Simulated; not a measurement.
# Tb2Bi2, PBE: a self-consistent calculation at fixed positions

Program: an electronic-structure code (development build), plane waves with its own PAW datasets. The cell is strained, with displaced atoms. It was generated, and needn't be a real material.

## Input

Lengths are in Å, energies in eV and positions fractional. Keys for the starting density, mixing and convergence are left out.

```yaml
crystal:
  lattice:
    - [-3.075572, 6.216746, 3.119763]
    - [3.062159, 0.013986, 3.078379]
    - [3.018196, 3.050711, 0.057949]
  atoms:
    - { symbol: Tb, position: [0.035082, 0.043484, 0.990088] }
    - { symbol: Tb, position: [0.506811, 0.529193, 0.8817] }
    - { symbol: Bi, position: [0.277984, 0.793645, 0.505082] }
    - { symbol: Bi, position: [0.751026, 0.286041, 0.522839] }
kpoints:
  mp_grid: { grid: [3, 5, 5], shift: [0.0, 0.0, 0.5] }
magnetization:
  spin_polarized: false
scf:
  occupations: { method: fermi_dirac }
  lower_state_search: "off"
hamiltonian:
  pseudopotentials: { kind: paw }
  xc: pbe
basis:
  ecutwfc: 420
```

## Result

- Free energy: -44671.7584 eV per cell, -11167.9396 eV per atom (its zero depends on the PAW datasets)
- Energy extrapolated to zero smearing: -44670.9484 eV per cell
- Valence electrons: 68
- k-points at the start of the run: 38
- Spin: not polarised

Electrons near each atom are the smooth valence density's integral over a sphere (radii in Å: Tb 1.40, Bi 1.40). The spheres may overlap, only waves up to 11 Å⁻¹ are summed, and the values aren't ionic charges.

| Atom | Electrons |
|---|---|
| Tb 1 | 16.89 |
| Tb 2 | 17.16 |
| Bi 3 | 13.24 |
| Bi 4 | 13.13 |

Long-wave Fourier components of the smooth valence density, as its integral over the cell times exp(-iG·r), in electrons:

| h k l | d, Å | Re | Im |
|---|---|---|---|
| 1 0 0 | 7.136 | -2.65 | -2.80 |
| 0 1 0 | 3.682 | 0.14 | -1.27 |
| 0 1 1 | 3.680 | 2.29 | -10.2 |
| 1 0 1 | 3.657 | 3.51 | -10.8 |
| 2 0 0 | 3.568 | 6.67 | -3.35 |
| 1 1 1 | 3.558 | 6.19 | 8.85 |
| 1 -1 0 | 3.537 | 7.54 | -0.45 |
| 0 0 1 | 3.469 | 4.05 | 11.2 |
| 2 0 1 | 3.075 | 35.9 | -1.46 |
| 1 1 0 | 3.059 | 37.1 | -13.6 |
| 1 -1 -1 | 3.043 | 36.8 | -2.86 |
| 2 1 1 | 2.846 | 0.71 | -12.9 |
| 2 -1 0 | 2.824 | 2.08 | -2.78 |
| 1 0 -1 | 2.766 | 4.80 | 4.72 |

This state isn't known to be the ground state.
